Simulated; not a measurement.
# Zn5V4, r2SCAN: a self-consistent calculation at fixed positions

Program: an electronic-structure code (development build), plane waves with its own PAW datasets. The cell is strained, with displaced atoms. It was generated, and needn't be a real material.

## Input

Lengths are in Å, energies in eV and positions fractional. Keys for the starting density, mixing and convergence are left out.

```yaml
crystal:
  lattice:
    - [0.004583, -0.084679, 3.254685]
    - [4.647157, -4.669621, 1.750686]
    - [4.633527, 4.660573, -1.738021]
  atoms:
    - { symbol: Zn, position: [0.34461, 0.993263, 0.655547] }
    - { symbol: Zn, position: [0.328529, 0.351213, 0.993506] }
    - { symbol: Zn, position: [0.665461, 0.000814, 0.335121] }
    - { symbol: Zn, position: [0.672474, 0.652979, 0.989765] }
    - { symbol: V, position: [0.015823, 0.351472, 0.347585] }
    - { symbol: V, position: [0.364286, 0.646587, 0.350499] }
    - { symbol: V, position: [0.00121, 0.643567, 0.654504] }
    - { symbol: V, position: [0.648199, 0.350003, 0.644079] }
    - { symbol: Zn, position: [0.018781, 0.990163, 0.005958] }
kpoints:
  mp_grid: { grid: [6, 3, 3], shift: [0.5, 0.5, 0.5] }
magnetization:
  spin_polarized: false
scf:
  occupations: { method: methfessel_paxton, width: 0.1314 }
  lower_state_search: "off"
hamiltonian:
  pseudopotentials: { kind: paw }
  xc: r2scan
basis:
  ecutwfc: 500
```

## Result

- Free energy: -28296.3478 eV per cell, -3144.0386 eV per atom (its zero depends on the PAW datasets)
- Energy extrapolated to zero smearing: -28296.3461 eV per cell
- Valence electrons: 112
- k-points at the start of the run: 27
- Spin: not polarised

Electrons near each atom are the smooth valence density's integral over a sphere (radii in Å: Zn 1.40, V 1.40). The spheres may overlap, only waves up to 11 Å⁻¹ are summed, and the values aren't ionic charges.

| Atom | Electrons |
|---|---|
| Zn 1 | 11.27 |
| Zn 2 | 11.31 |
| Zn 3 | 11.31 |
| Zn 4 | 11.37 |
| V 5 | 12.24 |
| V 6 | 12.19 |
| V 7 | 12.25 |
| V 8 | 12.23 |
| Zn 9 | 11.15 |

Long-wave Fourier components of the smooth valence density, as the integral over the cell of the density times exp(-iG·r), in electrons:

| h k l | d, Å | Re | Im |
|---|---|---|---|
| 0 1 0 | 6.553 | -8.09 | 0.89 |
| 0 0 1 | 6.541 | -6.31 | 0.25 |
| 0 1 1 | 4.640 | 1.60 | -0.24 |
| 0 1 -1 | 4.618 | 3.31 | 2.39 |
| 0 2 0 | 3.276 | 11.3 | 1.66 |
| 0 0 2 | 3.270 | 8.09 | 0.67 |
| 1 1 -1 | 3.118 | 0.26 | 0.61 |
| 1 1 0 | 3.071 | -1.88 | -0.31 |
| 1 0 -1 | 3.066 | 1.14 | -0.33 |
| 1 0 0 | 3.019 | -2.54 | -1.17 |
| 0 2 1 | 2.935 | -0.73 | -0.06 |
| 0 1 2 | 2.932 | -2.87 | -1.98 |
| 0 2 -1 | 2.924 | -0.82 | 1.37 |
| 0 1 -2 | 2.921 | -2.10 | 1.94 |

This state isn't known to be the ground state.
